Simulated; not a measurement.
# Cu2Sn3Yb3Pd, a composed functional: a self-consistent calculation at fixed positions

Program: an electronic-structure code (development build), plane waves with its own PAW datasets. The cell is a crystal's, with a point defect. It was generated, and needn't be a real material.

## Input

Lengths are in Å, energies in eV and positions fractional. Keys for the starting density, mixing and convergence are left out.

```yaml
crystal:
  lattice:
    - [2.33786, 4.049507, 0.000994]
    - [-2.339462, 4.050432, 0.002358]
    - [-0.003093, 0.004391, 10.61459]
  atoms:
    - { symbol: Cu, position: [0.329575, 0.3065, 0.158935] }
    - { symbol: Cu, position: [0.346653, 0.365018, 0.835498] }
    - { symbol: Sn, position: [0.312865, 0.380246, 0.504659] }
    - { symbol: Yb, position: [0.026039, 0.02134, 0.309758] }
    - { symbol: Yb, position: [0.998119, 0.019347, 0.661942] }
    - { symbol: Yb, position: [0.993888, 0.052215, 0.983155] }
    - { symbol: Pd, position: [0.660345, 0.678184, 0.505314] }
    - { symbol: Sn, position: [0.699355, 0.586768, 0.147365] }
    - { symbol: Sn, position: [0.591239, 0.696204, 0.847814] }
kpoints:
  mp_grid: { grid: [5, 5, 2], shift: [0.0, 0.0, 0.5] }
magnetization:
  spin_polarized: false
scf:
  occupations: { method: fermi_dirac }
  lower_state_search: "off"
hamiltonian:
  pseudopotentials: { kind: paw }
  xc: { exchange: { rpw86: 0.45, slater: 0.55 }, correlation: pbe }
basis:
  ecutwfc: 420
```

## Result

- Free energy: -78825.7682 eV per cell, -8758.4187 eV per atom (its zero depends on the PAW datasets)
- Energy extrapolated to zero smearing: -78825.5659 eV per cell
- Valence electrons: 170
- k-points at the start of the run: 25
- Spin: not polarised

Electrons near each atom are the smooth valence density's integral over a sphere (radii in Å: Cu 1.40, Sn 1.40, Yb 1.40, Pd 1.40). The spheres may overlap, only waves up to 11 Å⁻¹ are summed, and the values aren't ionic charges.

| Atom | Electrons |
|---|---|
| Cu 1 | 18.48 |
| Cu 2 | 18.54 |
| Sn 3 | 12.38 |
| Yb 4 | 21.99 |
| Yb 5 | 22.02 |
| Yb 6 | 22.18 |
| Pd 7 | 17.29 |
| Sn 8 | 12.45 |
| Sn 9 | 12.48 |

Long-wave Fourier components of the smooth valence density, as its integral over the cell times exp(-iG·r), in electrons:

| h k l | d, Å | Re | Im |
|---|---|---|---|
| 0 0 1 | 10.615 | 6.92 | 2.15 |
| 0 0 2 | 5.307 | 0.43 | -2.49 |
| 0 1 0 | 4.051 | 13.7 | -17.9 |
| 1 1 0 | 4.050 | 25.1 | -7.28 |
| 1 0 0 | 4.050 | 16.6 | -12.1 |
| 0 1 1 | 3.786 | -6.95 | -15.7 |
| 1 1 1 | 3.785 | -3.84 | 9.65 |
| 1 0 -1 | 3.784 | -1.73 | -1.24 |
| 0 1 -1 | 3.784 | 4.60 | -15.0 |
| 1 0 1 | 3.784 | -2.95 | -11.8 |
| 1 1 -1 | 3.783 | 7.55 | -2.70 |
| 0 0 3 | 3.538 | -19.9 | 14.6 |
| 0 1 2 | 3.222 | -11.0 | 10.5 |
| 1 1 2 | 3.221 | -6.17 | -3.26 |

This state isn't known to be the ground state.
